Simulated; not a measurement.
# F7Sc2Li2, r2SCAN: a self-consistent calculation at fixed positions

Program: an electronic-structure code (development build), plane waves with its own PAW datasets. The cell is a crystal's, with a point defect. It was generated, and needn't be a real material.

## Input

Lengths are in Å, energies in eV and positions fractional. Keys for the starting density, mixing and convergence are left out.

```yaml
crystal:
  lattice:
    - [0.011997, 4.928645, 0.15245]
    - [4.886619, 0.011997, -0.035694]
    - [2.485409, 2.316129, -5.096329]
  atoms:
    - { symbol: F, position: [0.107874, 0.338313, 0.904146] }
    - { symbol: F, position: [0.828426, 0.970569, 0.408257] }
    - { symbol: F, position: [0.46286, 0.753623, 0.917342] }
    - { symbol: F, position: [0.256522, 0.599359, 0.418629] }
    - { symbol: F, position: [0.16581, 0.039068, 0.581433] }
    - { symbol: F, position: [0.518231, 0.250036, 0.093942] }
    - { symbol: F, position: [0.738465, 0.398645, 0.572682] }
    - { symbol: Sc, position: [0.877353, 0.640814, 0.739874] }
    - { symbol: Sc, position: [0.147504, 0.375964, 0.228442] }
    - { symbol: Li, position: [0.371322, 0.119511, 0.75569] }
    - { symbol: Li, position: [0.623764, 0.873584, 0.267843] }
kpoints:
  mp_grid: { grid: [4, 4, 4], shift: [0.0, 0.5, 0.5] }
magnetization:
  spin_polarized: false
scf:
  occupations: { method: fermi_dirac }
  lower_state_search: "off"
hamiltonian:
  pseudopotentials: { kind: paw }
  xc: r2scan
total_charge: 1
basis:
  ecutwfc: 500
```

## Result

- Free energy: -10386.9490 eV per cell, -944.2681 eV per atom (its zero depends on the PAW datasets)
- Energy extrapolated to zero smearing: -10386.9490 eV per cell
- Valence electrons: 76
- k-points at the start of the run: 32
- Spin: not polarised

Electrons near each atom are the smooth valence density's integral over a sphere (radii in Å: F 0.96, Sc 1.40, Li 1.40). The spheres may overlap, only waves up to 11 Å⁻¹ are summed, and the values aren't ionic charges.

| Atom | Electrons |
|---|---|
| F 1 | 6.77 |
| F 2 | 6.79 |
| F 3 | 6.77 |
| F 4 | 6.75 |
| F 5 | 6.77 |
| F 6 | 6.78 |
| F 7 | 6.73 |
| Sc 8 | 9.64 |
| Sc 9 | 9.73 |
| Li 10 | 3.99 |
| Li 11 | 3.84 |

Long-wave Fourier components of the smooth valence density, as its integral over the cell times exp(-iG·r), in electrons:

| h k l | d, Å | Re | Im |
|---|---|---|---|
| 0 0 1 | 5.147 | -6.10 | 2.77 |
| 1 0 0 | 4.549 | 5.17 | -5.63 |
| 0 1 1 | 4.439 | -12.0 | -6.52 |
| 0 1 0 | 4.389 | -8.43 | -5.35 |
| 1 0 1 | 4.339 | -16.2 | -1.39 |
| 1 1 1 | 3.477 | 4.87 | -4.86 |
| 1 -1 0 | 3.458 | 1.40 | 6.14 |
| 1 -1 -1 | 2.944 | -17.6 | 5.70 |
| 1 1 0 | 2.926 | -8.80 | -0.19 |
| 1 0 -1 | 2.899 | -5.74 | -8.09 |
| 1 1 2 | 2.839 | 14.8 | -5.93 |
| 0 1 2 | 2.828 | -9.20 | -2.67 |
| 1 -1 1 | 2.802 | 13.0 | 5.32 |
| 0 1 -1 | 2.789 | 1.14 | -3.06 |

This state isn't known to be the ground state.
